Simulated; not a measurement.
# Ba2Mn2O6, PBE +U: a self-consistent calculation at fixed positions

Program: an electronic-structure code (development build), plane waves with its own PAW datasets. The cell is a known structure type with other elements put in, at an estimated volume. It was generated, and needn't be a real material.

## Input

Lengths are in Å, energies in eV and positions fractional. Keys for the starting density, mixing and convergence are left out.

```yaml
crystal:
  lattice:
    - [3.95489099, 0.0, 0.0]
    - [0.0100052, 3.95488205, 0.0]
    - [0.0200104, 0.01997068, 7.90972438]
  atoms:
    - { symbol: Ba, position: [0.0, 0.0, 0.0] }
    - { symbol: Ba, position: [0.0, 0.0, 0.5] }
    - { symbol: Mn, position: [0.487, 0.487, 0.2435], spin: 4.5 }
    - { symbol: Mn, position: [0.487, 0.487, 0.7435], spin: -4.5 }
    - { symbol: O, position: [0.5092, 0.5092, 0.00945] }
    - { symbol: O, position: [0.5092, 0.5092, 0.50945] }
    - { symbol: O, position: [0.0189, 0.5092, 0.2546] }
    - { symbol: O, position: [0.0189, 0.5092, 0.7546] }
    - { symbol: O, position: [0.5092, 0.0189, 0.2546] }
    - { symbol: O, position: [0.5092, 0.0189, 0.7546] }
kpoints:
  mp_grid: { grid: [5, 5, 3], shift: [0.0, 0.0, 0.5] }
magnetization:
  spin_polarized: true
scf:
  occupations: { method: fermi_dirac }
hamiltonian:
  pseudopotentials: { kind: paw }
  xc: pbe
  hubbard:
    projectors: all-electron-ortho-atomic
    sites: [{ species: Mn, l: d, u_eff: 3.35 }]
    double_counting: amf
basis:
  ecutwfc: 420
```

## Result

- Free energy: -23109.6180 eV per cell, -2310.9618 eV per atom (its zero depends on the PAW datasets)
- Energy extrapolated to zero smearing: -23109.6164 eV per cell
- Valence electrons: 86
- k-points at the start of the run: 38 (the crystal's symmetry wasn't imposed)
- Spin: collinear
- Total spin moment of the cell: about 0.0 μB

Electrons near each atom are the smooth valence density's integral over a sphere (radii in Å: Ba 1.40, Mn 1.40, O 0.95). The spheres may overlap, only waves up to 11 Å⁻¹ are summed, and the values aren't ionic charges. The spin moments are the program's own, from other spheres that don't overlap.

| Atom | Electrons | Spin moment, μB |
|---|---|---|
| Ba 1 | 7.46 | 0.00 |
| Ba 2 | 7.46 | 0.00 |
| Mn 3 | 15.33 | 0.65 |
| Mn 4 | 15.33 | -0.65 |
| O 5 | 5.67 | 0.01 |
| O 6 | 5.67 | -0.01 |
| O 7 | 5.67 | 0.17 |
| O 8 | 5.67 | -0.17 |
| O 9 | 5.67 | 0.03 |
| O 10 | 5.67 | -0.03 |

Long-wave Fourier components of the smooth valence density, as the integral over the cell of the density times exp(-iG·r), in electrons:

| h k l | d, Å | Re | Im |
|---|---|---|---|
| 0 1 0 | 3.955 | -23.1 | -1.98 |
| 1 0 0 | 3.955 | -23.1 | -1.98 |
| 0 0 2 | 3.955 | -23.1 | -1.97 |
| 0 1 2 | 2.800 | 16.8 | 5.31 |
| 1 1 0 | 2.800 | 16.8 | 5.31 |
| 1 0 2 | 2.800 | 16.8 | 5.30 |
| 1 -1 0 | 2.793 | 16.8 | 0.00 |
| 1 0 -2 | 2.793 | 16.9 | 0.00 |
| 0 1 -2 | 2.793 | 16.8 | 0.00 |
| 1 1 2 | 2.289 | 7.96 | -9.24 |
| 1 -1 -2 | 2.281 | 7.94 | 3.10 |
| 1 -1 2 | 2.281 | 7.94 | -3.10 |
| 1 1 -2 | 2.281 | 7.95 | -3.10 |
| 0 2 0 | 1.977 | 33.7 | -0.40 |

This state isn't known to be the ground state.
